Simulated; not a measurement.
# Si, PBE: a self-consistent calculation at fixed positions

Program: an electronic-structure code (development build), plane waves with its own PAW datasets. The system is an isolated atom, molecule or cluster in a periodic box.

## Input

Lengths are in Å, energies in eV and positions fractional. Keys for the starting density, mixing and convergence are left out.

```yaml
crystal:
  lattice:
    - [6.215496, 0.0, 0.0]
    - [0.0, 9.611242, 0.0]
    - [0.0, 0.0, 5.825205]
  atoms:
    - { symbol: Si, position: [0.30879, 0.449305, 0.020799] }
kpoints:
  mp_grid: { grid: [1, 1, 1], shift: [0.0, 0.0, 0.0] }
magnetization:
  spin_polarized: false
scf:
  occupations: { method: fermi_dirac }
  lower_state_search: "off"
hamiltonian:
  pseudopotentials: { kind: paw }
  xc: pbe
basis:
  ecutwfc: 420
```

## Result

- Free energy: -630.6821 eV per cell, -630.6821 eV per atom (its zero depends on the PAW datasets)
- Energy extrapolated to zero smearing: -630.4978 eV per cell
- Valence electrons: 4
- k-points at the start of the run: 1
- Spin: not polarised

Electrons near each atom are the smooth valence density's integral over a sphere (radii in Å: Si 1.40). The spheres may overlap, only waves up to 11 Å⁻¹ are summed, and the values aren't ionic charges.

| Atom | Electrons |
|---|---|
| Si 1 | 2.55 |

Long-wave Fourier components of the smooth valence density, as its integral over the cell times exp(-iG·r), in electrons:

| h k l | d, Å | Re | Im |
|---|---|---|---|
| 0 1 0 | 9.611 | -3.23 | -1.07 |
| 1 0 0 | 6.215 | -1.04 | -2.67 |
| 0 0 1 | 5.825 | 2.77 | -0.36 |
| 1 1 0 | 5.219 | 0.12 | 2.46 |
| 1 -1 0 | 5.219 | 1.56 | 1.90 |
| 0 1 1 | 4.982 | -2.36 | -0.45 |
| 0 1 -1 | 4.982 | -2.16 | -1.04 |
| 0 2 0 | 4.806 | 1.72 | 1.28 |
| 1 0 1 | 4.250 | -0.97 | -1.78 |
| 1 0 -1 | 4.250 | -0.48 | -1.97 |
| 1 1 1 | 3.887 | 0.32 | 1.73 |
| 1 1 -1 | 3.887 | -0.14 | 1.75 |
| 1 -1 1 | 3.887 | 1.28 | 1.20 |
| 1 -1 -1 | 3.887 | 0.93 | 1.49 |

This state isn't known to be the ground state.
